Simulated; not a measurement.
# Ge8Pt4Ho4, r2SCAN: a self-consistent calculation at fixed positions

Program: an electronic-structure code (development build), plane waves with its own PAW datasets. The cell is a crystal's, with a point defect. It was generated, and needn't be a real material.

## Input

Lengths are in Å, energies in eV and positions fractional. Keys for the starting density, mixing and convergence are left out.

```yaml
crystal:
  lattice:
    - [-0.080685, 0.004229, 8.779914]
    - [4.372296, 0.023572, -0.039931]
    - [2.271071, 8.436035, -4.405964]
  atoms:
    - { symbol: Ge, position: [0.618112, 0.254826, 0.607843] }
    - { symbol: Pt, position: [0.049336, 0.84516, 0.392913] }
    - { symbol: Ge, position: [0.35717, 0.829238, 0.430022] }
    - { symbol: Ge, position: [0.961588, 0.228465, 0.633325] }
    - { symbol: Ge, position: [0.05078, 0.446703, 0.147832] }
    - { symbol: Ge, position: [0.872481, 0.578979, 0.81993] }
    - { symbol: Ho, position: [0.681767, 0.793877, 0.388638] }
    - { symbol: Ho, position: [0.292497, 0.213587, 0.599434] }
    - { symbol: Ho, position: [0.288146, 0.935257, 0.029495] }
    - { symbol: Ho, position: [0.745806, 0.976213, 0.015134] }
    - { symbol: Pt, position: [0.375821, 0.335908, 0.289872] }
    - { symbol: Pt, position: [0.05291, 0.715275, 0.696643] }
    - { symbol: Ge, position: [0.598726, 0.659303, 0.675961] }
    - { symbol: Pt, position: [0.892776, 0.282965, 0.326005] }
    - { symbol: Ge, position: [0.565513, 0.39451, 0.141512] }
    - { symbol: Ge, position: [0.478065, 0.530329, 0.882003] }
kpoints:
  mp_grid: { grid: [3, 4, 2], shift: [0.5, 0.0, 0.5] }
magnetization:
  spin_polarized: false
scf:
  occupations: { method: fermi_dirac }
  lower_state_search: standard
hamiltonian:
  pseudopotentials: { kind: paw }
  xc: r2scan
basis:
  ecutwfc: 500
```

## Result

- Free energy: -129886.7528 eV per cell, -8117.9220 eV per atom (its zero depends on the PAW datasets)
- Energy extrapolated to zero smearing: -129885.9544 eV per cell
- Valence electrons: 268
- k-points at the start of the run: 12
- Spin: not polarised

Electrons near each atom are the smooth valence density's integral over a sphere (radii in Å: Ge 1.40, Pt 1.40, Ho 1.40). The spheres may overlap, only waves up to 11 Å⁻¹ are summed, and the values aren't ionic charges.

| Atom | Electrons |
|---|---|
| Ge 1 | 13.44 |
| Pt 2 | 17.44 |
| Ge 3 | 13.35 |
| Ge 4 | 13.33 |
| Ge 5 | 12.85 |
| Ge 6 | 13.26 |
| Ho 7 | 18.96 |
| Ho 8 | 18.94 |
| Ho 9 | 18.81 |
| Ho 10 | 18.85 |
| Pt 11 | 17.16 |
| Pt 12 | 17.26 |
| Ge 13 | 13.87 |
| Pt 14 | 17.47 |
| Ge 15 | 13.34 |
| Ge 16 | 13.18 |

Long-wave Fourier components of the smooth valence density, as its integral over the cell times exp(-iG·r), in electrons:

| h k l | d, Å | Re | Im |
|---|---|---|---|
| 0 0 1 | 8.426 | -28.1 | -8.19 |
| 1 0 0 | 7.789 | -4.74 | 5.71 |
| 1 0 -1 | 7.782 | -4.94 | 2.56 |
| 1 0 1 | 4.734 | -13.5 | 9.55 |
| 1 0 -2 | 4.729 | -5.76 | -10.5 |
| 2 0 -1 | 4.389 | -23.9 | -2.93 |
| 0 1 1 | 4.242 | -17.1 | -5.45 |
| 0 1 0 | 4.221 | -6.37 | 2.03 |
| 0 0 2 | 4.213 | 1.13 | -10.3 |
| 1 -1 -1 | 3.942 | -27.4 | -1.54 |
| 2 0 0 | 3.895 | 9.25 | 6.72 |
| 2 0 -2 | 3.891 | -8.77 | 2.67 |
| 1 1 0 | 3.885 | -0.91 | -4.15 |
| 1 -1 -2 | 3.583 | 2.54 | -0.36 |

This state isn't known to be the ground state.
